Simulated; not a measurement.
# Ge6N8, r2SCAN: a self-consistent calculation at fixed positions

Program: an electronic-structure code (development build), plane waves with its own PAW datasets. The cell is disordered. It was generated, and needn't be a real material.

## Input

Lengths are in Å, energies in eV and positions fractional. Keys for the starting density, mixing and convergence are left out.

```yaml
crystal:
  lattice:
    - [5.575552, 0.564446, 0.828362]
    - [0.587768, 5.478436, -0.005921]
    - [1.180554, 0.983369, 5.590943]
  atoms:
    - { symbol: Ge, position: [0.478949, 0.811137, 0.762056] }
    - { symbol: Ge, position: [0.143371, 0.111187, 0.616253] }
    - { symbol: Ge, position: [0.971805, 0.520674, 0.39611] }
    - { symbol: Ge, position: [0.767042, 0.329236, 0.941201] }
    - { symbol: Ge, position: [0.527231, 0.522363, 0.361421] }
    - { symbol: Ge, position: [0.225558, 0.895823, 0.227697] }
    - { symbol: "N", position: [0.69305, 0.169054, 0.567132] }
    - { symbol: "N", position: [0.446643, 0.181566, 0.251216] }
    - { symbol: "N", position: [0.738675, 0.732734, 0.988358] }
    - { symbol: "N", position: [0.448831, 0.408732, 0.774305] }
    - { symbol: "N", position: [0.171607, 0.23289, 0.956645] }
    - { symbol: "N", position: [0.894801, 0.843761, 0.617957] }
    - { symbol: "N", position: [0.051187, 0.820217, 0.96112] }
    - { symbol: "N", position: [0.798286, 0.920128, 0.282622] }
kpoints:
  mp_grid: { grid: [4, 4, 4], shift: [0.0, 0.0, 0.0] }
magnetization:
  spin_polarized: false
scf:
  occupations: { method: tetrahedron }
  lower_state_search: "off"
hamiltonian:
  pseudopotentials: { kind: paw }
  xc: r2scan
basis:
  ecutwfc: 500
```

## Result

- Free energy: -28867.5460 eV per cell, -2061.9676 eV per atom (its zero depends on the PAW datasets)
- Valence electrons: 124
- k-points at the start of the run: 36
- Spin: not polarised

Electrons near each atom are the smooth valence density's integral over a sphere (radii in Å: Ge 1.40, N 1.02). The spheres may overlap, only waves up to 11 Å⁻¹ are summed, and the values aren't ionic charges.

| Atom | Electrons |
|---|---|
| Ge 1 | 12.97 |
| Ge 2 | 13.14 |
| Ge 3 | 12.90 |
| Ge 4 | 12.88 |
| Ge 5 | 13.00 |
| Ge 6 | 13.09 |
| N 7 | 4.48 |
| N 8 | 4.59 |
| N 9 | 4.57 |
| N 10 | 4.56 |
| N 11 | 4.53 |
| N 12 | 4.59 |
| N 13 | 4.56 |
| N 14 | 4.44 |

Long-wave Fourier components of the smooth valence density, as the integral over the cell of the density times exp(-iG·r), in electrons:

| h k l | d, Å | Re | Im |
|---|---|---|---|
| 0 0 1 | 5.369 | -7.16 | -1.18 |
| 0 1 0 | 5.350 | 2.07 | 2.88 |
| 1 0 0 | 5.230 | -0.51 | 0.35 |
| 1 0 1 | 4.585 | -6.59 | 1.54 |
| 0 1 1 | 4.057 | 9.27 | 8.09 |
| 1 1 0 | 4.053 | 10.2 | -22.9 |
| 1 1 1 | 3.983 | 15.0 | -5.49 |
| 0 1 -1 | 3.570 | -2.94 | -8.84 |
| 1 -1 0 | 3.490 | 3.96 | -14.5 |
| 1 0 -1 | 3.246 | 0.45 | 8.68 |
| 1 -1 1 | 3.132 | -23.6 | 1.93 |
| 1 0 2 | 2.796 | 6.77 | 10.2 |
| 1 1 -1 | 2.794 | -3.01 | 0.23 |
| 1 -1 -1 | 2.756 | 6.91 | -6.01 |

This state isn't known to be the ground state.
